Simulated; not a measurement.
# C2Cl6F6Si2, PBE: a self-consistent calculation at fixed positions

Program: an electronic-structure code (development build), plane waves with its own PAW datasets. The cell matches entry 7221523 of the Crystallography Open Database, at 1.039 times its volume per atom.

## Input

Lengths are in Å, energies in eV and positions fractional. Keys for the starting density, mixing and convergence are left out.

```yaml
crystal:
  lattice:
    - [5.89681, 4.751784, 0.0]
    - [5.89681, -4.751784, 0.0]
    - [0.299297, 0.0, -6.299904]
  atoms:
    - { symbol: C, position: [0.3542, 0.3542, 0.2408] }
    - { symbol: C, position: [0.6458, 0.6458, 0.7592] }
    - { symbol: Cl, position: [0.3005, 0.9488, 0.19383] }
    - { symbol: Cl, position: [0.0512, 0.6995, 0.80617] }
    - { symbol: Cl, position: [0.6995, 0.0512, 0.80617] }
    - { symbol: Cl, position: [0.9488, 0.3005, 0.19383] }
    - { symbol: F, position: [0.37036, 0.37036, 0.0265] }
    - { symbol: F, position: [0.62964, 0.62964, 0.9735] }
    - { symbol: Cl, position: [0.17275, 0.17275, 0.6389] }
    - { symbol: Cl, position: [0.82725, 0.82725, 0.3611] }
    - { symbol: Si, position: [0.19175, 0.19175, 0.31805] }
    - { symbol: Si, position: [0.80825, 0.80825, 0.68195] }
    - { symbol: F, position: [0.52016, 0.29056, 0.3157] }
    - { symbol: F, position: [0.70944, 0.47984, 0.6843] }
    - { symbol: F, position: [0.47984, 0.70944, 0.6843] }
    - { symbol: F, position: [0.29056, 0.52016, 0.3157] }
kpoints:
  mp_grid: { grid: [3, 3, 3], shift: [0.5, 0.5, 0.5] }
magnetization:
  spin_polarized: false
scf:
  occupations: { method: fermi_dirac }
  lower_state_search: "off"
hamiltonian:
  pseudopotentials: { kind: paw }
  xc: pbe
basis:
  ecutwfc: 420
```

## Result

- Free energy: -13106.5630 eV per cell, -819.1602 eV per atom (its zero depends on the PAW datasets)
- Energy extrapolated to zero smearing: -13106.5630 eV per cell
- Valence electrons: 100
- k-points at the start of the run: 10
- Spin: not polarised

Electrons near each atom are the smooth valence density's integral over a sphere (radii in Å: C 1.06, Cl 1.28, F 0.96, Si 1.40). The spheres may overlap, only waves up to 11 Å⁻¹ are summed, and the values aren't ionic charges.

| Atom | Electrons |
|---|---|
| C 1 | 5.54 |
| C 2 | 5.54 |
| Cl 3 | 6.29 |
| Cl 4 | 6.29 |
| Cl 5 | 6.29 |
| Cl 6 | 6.29 |
| F 7 | 6.84 |
| F 8 | 6.84 |
| Cl 9 | 6.29 |
| Cl 10 | 6.29 |
| Si 11 | 4.45 |
| Si 12 | 4.45 |
| F 13 | 6.85 |
| F 14 | 6.85 |
| F 15 | 6.85 |
| F 16 | 6.85 |

Long-wave Fourier components of the smooth valence density, as the integral over the cell of the density times exp(-iG·r), in electrons:

| h k l | d, Å | Re | Im |
|---|---|---|---|
| 0 1 0 | 7.397 | -14.2 | 0.00 |
| 1 0 0 | 7.397 | -14.2 | 0.00 |
| 0 0 1 | 6.300 | 0.96 | 0.00 |
| 1 1 0 | 5.890 | -3.23 | 0.00 |
| 0 1 1 | 4.868 | -22.9 | 0.00 |
| 1 0 1 | 4.868 | -22.9 | 0.00 |
| 1 -1 0 | 4.752 | 24.0 | 0.00 |
| 0 1 -1 | 4.727 | 14.9 | 0.00 |
| 1 0 -1 | 4.727 | 14.9 | 0.00 |
| 1 1 1 | 4.408 | 13.9 | 0.00 |
| 1 1 -1 | 4.204 | -13.3 | 0.00 |
| 1 -1 1 | 3.794 | -0.02 | 0.00 |
| 1 -1 -1 | 3.794 | -0.02 | 0.00 |
| 0 2 0 | 3.698 | -8.23 | 0.00 |

This state isn't known to be the ground state.
